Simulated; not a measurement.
# Ni4C4Se4, r2SCAN: a self-consistent calculation at fixed positions

Program: an electronic-structure code (development build), plane waves with its own PAW datasets. The cell is a known structure type with other elements put in, at an estimated volume. It was generated, and needn't be a real material.

## Input

Lengths are in Å, energies in eV and positions fractional. Keys for the starting density, mixing and convergence are left out.

```yaml
crystal:
  lattice:
    - [5.397508, 0.0, 0.0]
    - [0.0, 5.397508, 0.0]
    - [0.0, 0.0, 5.397508]
  atoms:
    - { symbol: Ni, position: [0.9944, 0.9944, 0.9944] }
    - { symbol: Ni, position: [0.5056, 0.0056, 0.4944] }
    - { symbol: Ni, position: [0.4944, 0.5056, 0.0056] }
    - { symbol: Ni, position: [0.0056, 0.4944, 0.5056] }
    - { symbol: C, position: [0.6182, 0.6182, 0.6182] }
    - { symbol: C, position: [0.8818, 0.3818, 0.1182] }
    - { symbol: C, position: [0.1182, 0.8818, 0.3818] }
    - { symbol: C, position: [0.3818, 0.1182, 0.8818] }
    - { symbol: Se, position: [0.3849, 0.3849, 0.3849] }
    - { symbol: Se, position: [0.1151, 0.6151, 0.8849] }
    - { symbol: Se, position: [0.8849, 0.1151, 0.6151] }
    - { symbol: Se, position: [0.6151, 0.8849, 0.1151] }
kpoints:
  mp_grid: { grid: [4, 4, 4], shift: [0.5, 0.5, 0.5] }
magnetization:
  spin_polarized: false
scf:
  occupations: { method: fermi_dirac }
  lower_state_search: "off"
hamiltonian:
  pseudopotentials: { kind: paw }
  xc: r2scan
basis:
  ecutwfc: 500
```

## Result

- Free energy: -46288.5437 eV per cell, -3857.3786 eV per atom (its zero depends on the PAW datasets)
- Energy extrapolated to zero smearing: -46288.4941 eV per cell
- Valence electrons: 152
- k-points at the start of the run: 4
- Spin: not polarised

Electrons near each atom are the smooth valence density's integral over a sphere (radii in Å: Ni 1.38, C 1.06, Se 1.40). The spheres may overlap, only waves up to 11 Å⁻¹ are summed, and the values aren't ionic charges.

| Atom | Electrons |
|---|---|
| Ni 1 | 18.14 |
| Ni 2 | 18.14 |
| Ni 3 | 18.14 |
| Ni 4 | 18.14 |
| C 5 | 3.34 |
| C 6 | 3.34 |
| C 7 | 3.34 |
| C 8 | 3.34 |
| Se 9 | 15.34 |
| Se 10 | 15.34 |
| Se 11 | 15.34 |
| Se 12 | 15.34 |

Long-wave Fourier components of the smooth valence density, as its integral over the cell times exp(-iG·r), in electrons:

| h k l | d, Å | Re | Im |
|---|---|---|---|
| 0 1 1 | 3.817 | 0.00 | 20.9 |
| 0 1 -1 | 3.817 | 0.00 | 20.9 |
| 1 0 1 | 3.817 | 0.00 | 20.9 |
| 1 0 -1 | 3.817 | 0.00 | -20.9 |
| 1 1 0 | 3.817 | 0.00 | 20.9 |
| 1 -1 0 | 3.817 | 0.00 | 20.9 |
| 1 1 1 | 3.116 | 32.8 | 9.91 |
| 1 1 -1 | 3.116 | 32.8 | -9.91 |
| 1 -1 1 | 3.116 | 32.8 | -9.91 |
| 1 -1 -1 | 3.116 | 32.8 | 9.91 |
| 0 0 2 | 2.699 | 56.9 | 0.00 |
| 0 2 0 | 2.699 | 56.9 | 0.00 |
| 2 0 0 | 2.699 | 56.9 | 0.00 |
| 0 1 2 | 2.414 | 0.00 | -19.2 |

This state isn't known to be the ground state.
